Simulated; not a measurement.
# PbCoO3, a composed functional: a self-consistent calculation at fixed positions

Program: an electronic-structure code (development build), plane waves with its own PAW datasets. The cell is a known structure type with other elements put in, at an estimated volume. It was generated, and needn't be a real material.

## Input

Lengths are in Å, energies in eV and positions fractional. Keys for the starting density, mixing and convergence are left out.

```yaml
crystal:
  lattice:
    - [3.80353183, 0.0, 0.0]
    - [0.0, 3.80353183, 0.0]
    - [0.0, 0.0, 4.03383061]
  atoms:
    - { symbol: Pb, position: [0.0, 0.0, 0.0], spin: 0.0 }
    - { symbol: Co, position: [0.5, 0.5, 0.5368], spin: 3.0 }
    - { symbol: O, position: [0.5, 0.5, 0.11], spin: 0.0 }
    - { symbol: O, position: [0.5, 0.0, 0.609], spin: 0.0 }
    - { symbol: O, position: [0.0, 0.5, 0.609], spin: 0.0 }
kpoints:
  mp_grid: { grid: [5, 5, 5], shift: [0, 0, 0] }
magnetization:
  spin_polarized: true
scf:
  occupations: { method: gaussian, width: 0.023 }
hamiltonian:
  pseudopotentials: { kind: paw }
  xc: { preset: r2scan0, exx: 0.274 }
basis:
  ecutwfc: 500
```

## Result

- Free energy: -18747.7987 eV per cell, -3749.5597 eV per atom (its zero depends on the PAW datasets)
- Energy extrapolated to zero smearing: -18747.7987 eV per cell
- Valence electrons: 49
- k-points at the start of the run: 18
- Spin: collinear
- Total spin moment of the cell: about 5.0 μB

Electrons near each atom are the smooth valence density's integral over a sphere (radii in Å: Pb 1.40, Co 1.39, O 0.95). The spheres may overlap, only waves up to 11 Å⁻¹ are summed, and the values aren't ionic charges. The spin moments are the program's own, from other spheres that don't overlap.

| Atom | Electrons | Spin moment, μB |
|---|---|---|
| Pb 1 | 11.82 | 0.03 |
| Co 2 | 17.60 | 3.14 |
| O 3 | 5.65 | 0.74 |
| O 4 | 5.76 | 0.35 |
| O 5 | 5.76 | 0.35 |

Long-wave Fourier components of the smooth valence density, as the integral over the cell of the density times exp(-iG·r), in electrons:

| h k l | d, Å | Re | Im |
|---|---|---|---|
| 0 0 1 | 4.034 | -8.14 | 6.42 |
| 0 1 0 | 3.804 | -9.38 | 0.00 |
| 1 0 0 | 3.804 | -9.38 | 0.00 |
| 0 1 1 | 2.767 | 15.0 | -0.03 |
| 0 1 -1 | 2.767 | 15.0 | 0.03 |
| 1 0 1 | 2.767 | 15.0 | -0.03 |
| 1 0 -1 | 2.767 | 15.0 | 0.03 |
| 1 1 0 | 2.689 | 13.9 | 0.00 |
| 1 -1 0 | 2.689 | 13.9 | 0.00 |
| 1 1 1 | 2.238 | 3.22 | -4.36 |
| 1 1 -1 | 2.238 | 3.22 | 4.36 |
| 1 -1 1 | 2.238 | 3.39 | -4.45 |
| 1 -1 -1 | 2.238 | 3.39 | 4.45 |
| 0 0 2 | 2.017 | 14.6 | -13.2 |

This state isn't known to be the ground state. A hybrid can settle in a wrong state on a partly filled d or f shell, so these values are doubtful.
